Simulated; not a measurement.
# Ta4Te4Se4Ga, a composed functional: a self-consistent calculation at fixed positions

Program: an electronic-structure code (development build), plane waves with its own PAW datasets. The cell is strained, with displaced atoms. It was generated, and needn't be a real material.

## Input

Lengths are in Å, energies in eV and positions fractional. Keys for the starting density, mixing and convergence are left out.

```yaml
crystal:
  lattice:
    - [0.017652, 5.527359, 5.512853]
    - [5.452852, 0.041692, 5.488813]
    - [5.527359, 5.577826, -0.032816]
  atoms:
    - { symbol: Ta, position: [0.583385, 0.586063, 0.63449] }
    - { symbol: Ta, position: [0.179423, 0.587616, 0.617599] }
    - { symbol: Ta, position: [0.613002, 0.580845, 0.233098] }
    - { symbol: Ta, position: [0.616782, 0.176791, 0.611354] }
    - { symbol: Te, position: [0.868566, 0.842231, 0.854055] }
    - { symbol: Te, position: [0.437472, 0.841831, 0.878121] }
    - { symbol: Te, position: [0.873446, 0.888312, 0.367243] }
    - { symbol: Te, position: [0.859681, 0.392378, 0.857865] }
    - { symbol: Se, position: [0.379642, 0.343967, 0.399476] }
    - { symbol: Se, position: [0.883866, 0.395521, 0.37127] }
    - { symbol: Se, position: [0.356454, 0.364012, 0.919514] }
    - { symbol: Se, position: [0.409465, 0.877867, 0.368342] }
    - { symbol: Ga, position: [0.968688, 0.992049, 0.021945] }
kpoints:
  mp_grid: { grid: [3, 3, 3], shift: [0.5, 0.0, 0.5] }
magnetization:
  spin_polarized: false
scf:
  occupations: { method: fermi_dirac }
  lower_state_search: "off"
hamiltonian:
  pseudopotentials: { kind: paw }
  xc: { exchange: b88, correlation: lyp }
basis:
  ecutwfc: 420
```

## Result

- Free energy: -93531.3715 eV per cell, -7194.7209 eV per atom (its zero depends on the PAW datasets)
- Energy extrapolated to zero smearing: -93531.2441 eV per cell
- Valence electrons: 193
- k-points at the start of the run: 14
- Spin: not polarised

Electrons near each atom are the smooth valence density's integral over a sphere (radii in Å: Ta 1.40, Te 1.40, Se 1.40, Ga 1.40). The spheres may overlap, only waves up to 11 Å⁻¹ are summed, and the values aren't ionic charges.

| Atom | Electrons |
|---|---|
| Ta 1 | 11.26 |
| Ta 2 | 11.09 |
| Ta 3 | 11.35 |
| Ta 4 | 11.17 |
| Te 5 | 14.32 |
| Te 6 | 14.21 |
| Te 7 | 14.38 |
| Te 8 | 14.30 |
| Se 9 | 15.21 |
| Se 10 | 15.33 |
| Se 11 | 15.11 |
| Se 12 | 15.21 |
| Ga 13 | 12.35 |

Long-wave Fourier components of the smooth valence density, as its integral over the cell times exp(-iG·r), in electrons:

| h k l | d, Å | Re | Im |
|---|---|---|---|
| 0 0 1 | 6.423 | -11.9 | 8.63 |
| 1 1 1 | 6.372 | -12.0 | -6.86 |
| 1 0 0 | 6.345 | -15.5 | 18.3 |
| 0 1 0 | 6.308 | -15.3 | 9.14 |
| 1 0 1 | 5.531 | 16.5 | -0.96 |
| 1 1 0 | 5.517 | 7.93 | 4.18 |
| 0 1 1 | 5.481 | 13.5 | -2.22 |
| 1 1 2 | 3.926 | 16.4 | -0.66 |
| 0 1 -1 | 3.909 | 13.7 | 8.76 |
| 1 0 -1 | 3.908 | 13.4 | 1.06 |
| 2 1 1 | 3.903 | 14.1 | -0.41 |
| 1 2 1 | 3.868 | 14.7 | -9.70 |
| 1 -1 0 | 3.861 | 13.8 | 4.06 |
| 1 0 2 | 3.352 | 3.06 | -12.0 |

This state isn't known to be the ground state.
